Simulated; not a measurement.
# B4Nd2Co4, PBE +U: a self-consistent calculation at fixed positions

Program: an electronic-structure code (development build), plane waves with its own PAW datasets. The cell is a known structure type with other elements put in, at an estimated volume. It was generated, and needn't be a real material.

## Input

Lengths are in Å, energies in eV and positions fractional. Keys for the starting density, mixing and convergence are left out.

```yaml
crystal:
  lattice:
    - [3.64863797, 3.64863797, 0.0]
    - [5.47295696, 1.82431899, -4.56540412]
    - [1.82431899, 5.47295696, -4.56540412]
  atoms:
    - { symbol: B, position: [0.26, 0.12, 0.12], spin: 0.0 }
    - { symbol: B, position: [0.76, 0.62, 0.62], spin: 0.0 }
    - { symbol: B, position: [0.24, 0.38, 0.38], spin: 0.0 }
    - { symbol: B, position: [0.74, 0.88, 0.88], spin: 0.0 }
    - { symbol: Nd, position: [0.0, 0.0, 0.0], spin: 3.0 }
    - { symbol: Nd, position: [0.5, 0.5, 0.5], spin: 3.0 }
    - { symbol: Co, position: [0.25, 0.0, 0.5], spin: 3.0 }
    - { symbol: Co, position: [0.75, 0.5, 0.0], spin: 3.0 }
    - { symbol: Co, position: [0.25, 0.5, 0.0], spin: 3.0 }
    - { symbol: Co, position: [0.75, 0.0, 0.5], spin: 3.0 }
kpoints:
  mp_grid: { grid: [5, 4, 4], shift: [0.0, 0.5, 0.5] }
magnetization:
  spin_polarized: true
scf:
  occupations: { method: fermi_dirac, width: 0.0669 }
hamiltonian:
  pseudopotentials: { kind: paw }
  xc: pbe
  hubbard:
    projectors: all-electron-ortho-atomic
    sites: [{ species: Co, l: d, u_eff: 1.63 }]
basis:
  ecutwfc: 420
```

## Result

- Free energy: -35788.0442 eV per cell, -3578.8044 eV per atom (its zero depends on the PAW datasets)
- Energy extrapolated to zero smearing: -35787.9886 eV per cell
- Valence electrons: 108
- k-points at the start of the run: 40 (the crystal's symmetry wasn't imposed)
- Spin: collinear
- Total spin moment of the cell: about 5.9 μB

Electrons near each atom are the smooth valence density's integral over a sphere (radii in Å: B 1.15, Nd 1.40, Co 1.39). The spheres may overlap, only waves up to 11 Å⁻¹ are summed, and the values aren't ionic charges. The spin moments are the program's own, from other spheres that don't overlap.

| Atom | Electrons | Spin moment, μB |
|---|---|---|
| B 1 | 2.76 | 0.01 |
| B 2 | 2.76 | 0.01 |
| B 3 | 2.76 | 0.01 |
| B 4 | 2.76 | 0.01 |
| Nd 5 | 11.65 | 2.94 |
| Nd 6 | 11.65 | 2.94 |
| Co 7 | 17.12 | -0.13 |
| Co 8 | 17.12 | -0.13 |
| Co 9 | 17.12 | -0.13 |
| Co 10 | 17.12 | -0.13 |

Long-wave Fourier components of the smooth valence density, as its integral over the cell times exp(-iG·r), in electrons:

| h k l | d, Å | Re | Im |
|---|---|---|---|
| 0 1 1 | 4.565 | -39.2 | 0.00 |
| 1 1 2 | 3.388 | 10.4 | 0.00 |
| 1 2 1 | 3.388 | 10.4 | 0.00 |
| 1 1 0 | 3.388 | 10.4 | 0.00 |
| 1 0 1 | 3.388 | 10.4 | 0.00 |
| 0 1 -1 | 2.580 | -31.7 | 0.00 |
| 2 2 2 | 2.580 | -31.7 | 0.00 |
| 1 2 3 | 2.337 | 10.9 | 0.00 |
| 1 3 2 | 2.337 | 10.9 | 0.00 |
| 1 0 -1 | 2.337 | 10.9 | 0.00 |
| 1 -1 0 | 2.337 | 10.9 | 0.00 |
| 0 2 2 | 2.283 | 47.7 | 0.00 |
| 2 3 3 | 2.246 | 50.3 | 0.00 |
| 0 0 2 | 2.246 | 50.3 | 0.00 |

This state isn't known to be the ground state. An open f shell has many self-consistent states, and a run often ends in a higher one.
